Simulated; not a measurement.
# PrP, PBE: a self-consistent calculation at fixed positions

Program: an electronic-structure code (development build), plane waves with its own PAW datasets. The cell is a known structure type with other elements put in, at an estimated volume. It was generated, and needn't be a real material.

## Input

Lengths are in Å, energies in eV and positions fractional. Keys for the starting density, mixing and convergence are left out.

```yaml
crystal:
  lattice:
    - [0.0, 2.914817, 2.914817]
    - [2.914817, 0.0, 2.914817]
    - [2.914817, 2.914817, 0.0]
  atoms:
    - { symbol: Pr, position: [0.0, 0.0, 0.0] }
    - { symbol: P, position: [0.5, 0.5, 0.5] }
kpoints:
  mp_grid: { grid: [5, 5, 5], shift: [0.0, 0.0, 0.0] }
magnetization:
  spin_polarized: false
scf:
  occupations: { method: gaussian, width: 0.2698 }
  lower_state_search: "off"
hamiltonian:
  pseudopotentials: { kind: paw }
  xc: pbe
basis:
  ecutwfc: 420
```

## Result

- Free energy: -7692.8643 eV per cell, -3846.4322 eV per atom (its zero depends on the PAW datasets)
- Energy extrapolated to zero smearing: -7692.6375 eV per cell
- Valence electrons: 18
- k-points at the start of the run: 10
- Spin: not polarised

Electrons near each atom are the smooth valence density's integral over a sphere (radii in Å: Pr 1.40, P 1.39). The spheres may overlap, only waves up to 11 Å⁻¹ are summed, and the values aren't ionic charges.

| Atom | Electrons |
|---|---|
| Pr 1 | 10.40 |
| P 2 | 4.57 |

Long-wave Fourier components of the smooth valence density, as its integral over the cell times exp(-iG·r), in electrons:

| h k l | d, Å | Re | Im |
|---|---|---|---|
| 0 0 1 | 3.366 | 4.16 | 0.00 |
| 0 1 0 | 3.366 | 4.16 | 0.00 |
| 1 0 0 | 3.366 | 4.16 | 0.00 |
| 1 1 1 | 3.366 | 4.16 | 0.00 |
| 0 1 1 | 2.915 | 7.02 | 0.00 |
| 1 0 1 | 2.915 | 7.02 | 0.00 |
| 1 1 0 | 2.915 | 7.02 | 0.00 |
| 0 1 -1 | 2.061 | 3.00 | 0.00 |
| 1 0 -1 | 2.061 | 3.00 | 0.00 |
| 1 1 2 | 2.061 | 3.00 | 0.00 |
| 1 2 1 | 2.061 | 3.00 | 0.00 |
| 1 -1 0 | 2.061 | 3.00 | 0.00 |
| 2 1 1 | 2.061 | 3.00 | 0.00 |
| 0 1 2 | 1.758 | 1.54 | 0.00 |

This state isn't known to be the ground state.
